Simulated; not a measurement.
# Ni2Zr2, a composed functional: a self-consistent calculation at fixed positions

Program: an electronic-structure code (development build), plane waves with its own PAW datasets. The cell matches entry 2310219 of the Crystallography Open Database, at 1.050 times its volume per atom.

## Input

Lengths are in Å, energies in eV and positions fractional. Keys for the starting density, mixing and convergence are left out.

```yaml
crystal:
  lattice:
    - [3.321344, 0.0, 0.0]
    - [1.660672, -5.049602, 0.0]
    - [0.0, 0.0, -4.167941]
  atoms:
    - { symbol: Ni, position: [0.0817, 0.8366, 0.75] }
    - { symbol: Ni, position: [0.9183, 0.1634, 0.25] }
    - { symbol: Zr, position: [0.3609, 0.2782, 0.75] }
    - { symbol: Zr, position: [0.6391, 0.7218, 0.25] }
kpoints:
  mp_grid: { grid: [6, 4, 4], shift: [0.5, 0.5, 0.0] }
magnetization:
  spin_polarized: false
scf:
  occupations: { method: fermi_dirac, width: 0.0136 }
  lower_state_search: "off"
hamiltonian:
  pseudopotentials: { kind: paw }
  xc:
    exchange: { pbe: { weight: 1.0, kappa: 0.634, mu: 0.1759 } }
    correlation: pbesol
basis:
  ecutwfc: 420
```

## Result

- Free energy: -19974.9878 eV per cell, -4993.7470 eV per atom (its zero depends on the PAW datasets)
- Energy extrapolated to zero smearing: -19974.9872 eV per cell
- Valence electrons: 60
- k-points at the start of the run: 36
- Spin: not polarised

Electrons near each atom are the smooth valence density's integral over a sphere (radii in Å: Ni 1.38, Zr 1.40). The spheres may overlap, only waves up to 11 Å⁻¹ are summed, and the values aren't ionic charges.

| Atom | Electrons |
|---|---|
| Ni 1 | 17.82 |
| Ni 2 | 17.82 |
| Zr 3 | 10.00 |
| Zr 4 | 10.00 |

Long-wave Fourier components of the smooth valence density, as its integral over the cell times exp(-iG·r), in electrons:

| h k l | d, Å | Re | Im |
|---|---|---|---|
| 0 1 0 | 5.050 | 13.6 | 0.00 |
| 0 1 1 | 3.214 | -11.6 | 0.00 |
| 0 1 -1 | 3.214 | 11.6 | 0.00 |
| 1 0 0 | 3.155 | 16.3 | 0.00 |
| 1 1 0 | 3.155 | 16.3 | 0.00 |
| 0 2 0 | 2.525 | -20.3 | 0.00 |
| 1 0 1 | 2.516 | 19.3 | 0.00 |
| 1 0 -1 | 2.516 | -19.3 | 0.00 |
| 1 1 1 | 2.516 | -19.3 | 0.00 |
| 1 1 -1 | 2.516 | 19.3 | 0.00 |
| 1 2 0 | 2.364 | 8.07 | 0.00 |
| 1 -1 0 | 2.364 | 8.08 | 0.00 |
| 0 2 1 | 2.159 | -22.0 | 0.00 |
| 0 2 -1 | 2.159 | 22.0 | 0.00 |

This state isn't known to be the ground state.
